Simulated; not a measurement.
# Nb3Mn3Ge3, r2SCAN: a self-consistent calculation at fixed positions

Program: an electronic-structure code (development build), plane waves with its own PAW datasets. The cell matches entry 1008964 of the Crystallography Open Database, at 0.990 times its volume per atom.

## Input

Lengths are in Å, energies in eV and positions fractional. Keys for the starting density, mixing and convergence are left out.

```yaml
crystal:
  lattice:
    - [6.51805, 0.0, 0.0]
    - [-3.259025, 5.644801, 0.0]
    - [0.0, 0.0, 3.618814]
  atoms:
    - { symbol: Nb, position: [0.582, 0.0, 0.5] }
    - { symbol: Nb, position: [0.418, 0.418, 0.5] }
    - { symbol: Nb, position: [0.0, 0.582, 0.5] }
    - { symbol: Mn, position: [0.252, 0.0, 0.0] }
    - { symbol: Mn, position: [0.748, 0.748, 0.0] }
    - { symbol: Mn, position: [0.0, 0.252, 0.0] }
    - { symbol: Ge, position: [0.3333, 0.6667, 0.0] }
    - { symbol: Ge, position: [0.6667, 0.3333, 0.0] }
    - { symbol: Ge, position: [0.0, 0.0, 0.5] }
kpoints:
  mp_grid: { grid: [3, 3, 5], shift: [0.0, 0.0, 0.0] }
magnetization:
  spin_polarized: false
scf:
  occupations: { method: gaussian, width: 0.1113 }
  lower_state_search: "off"
hamiltonian:
  pseudopotentials: { kind: paw }
  xc: r2scan
basis:
  ecutwfc: 500
```

## Result

- Free energy: -38313.0616 eV per cell, -4257.0068 eV per atom (its zero depends on the PAW datasets)
- Energy extrapolated to zero smearing: -38313.0426 eV per cell
- Valence electrons: 126
- k-points at the start of the run: 12
- Spin: not polarised

Electrons near each atom are the smooth valence density's integral over a sphere (radii in Å: Nb 1.40, Mn 1.40, Ge 1.40). The spheres may overlap, only waves up to 11 Å⁻¹ are summed, and the values aren't ionic charges.

| Atom | Electrons |
|---|---|
| Nb 1 | 11.33 |
| Nb 2 | 11.33 |
| Nb 3 | 11.33 |
| Mn 4 | 14.84 |
| Mn 5 | 14.84 |
| Mn 6 | 14.84 |
| Ge 7 | 13.64 |
| Ge 8 | 13.64 |
| Ge 9 | 13.59 |

Long-wave Fourier components of the smooth valence density, as the integral over the cell of the density times exp(-iG·r), in electrons:

| h k l | d, Å | Re | Im |
|---|---|---|---|
| 0 1 0 | 5.645 | 5.23 | 0.00 |
| 1 0 0 | 5.645 | 5.23 | 0.00 |
| 1 -1 0 | 5.645 | 5.22 | 0.00 |
| 0 0 1 | 3.619 | 21.1 | 0.00 |
| 1 1 0 | 3.259 | 10.2 | -8.68 |
| 2 -1 0 | 3.259 | 10.2 | 8.68 |
| 1 -2 0 | 3.259 | 10.2 | -8.68 |
| 0 1 1 | 3.046 | -4.21 | 0.00 |
| 0 1 -1 | 3.046 | -4.21 | 0.00 |
| 1 0 1 | 3.046 | -4.21 | 0.00 |
| 1 0 -1 | 3.046 | -4.21 | 0.00 |
| 1 -1 1 | 3.046 | -4.22 | 0.00 |
| 1 -1 -1 | 3.046 | -4.22 | 0.00 |
| 0 2 0 | 2.822 | 2.66 | 0.00 |

This state isn't known to be the ground state. Spin polarisation was switched off, and a magnetic state may lie much lower.
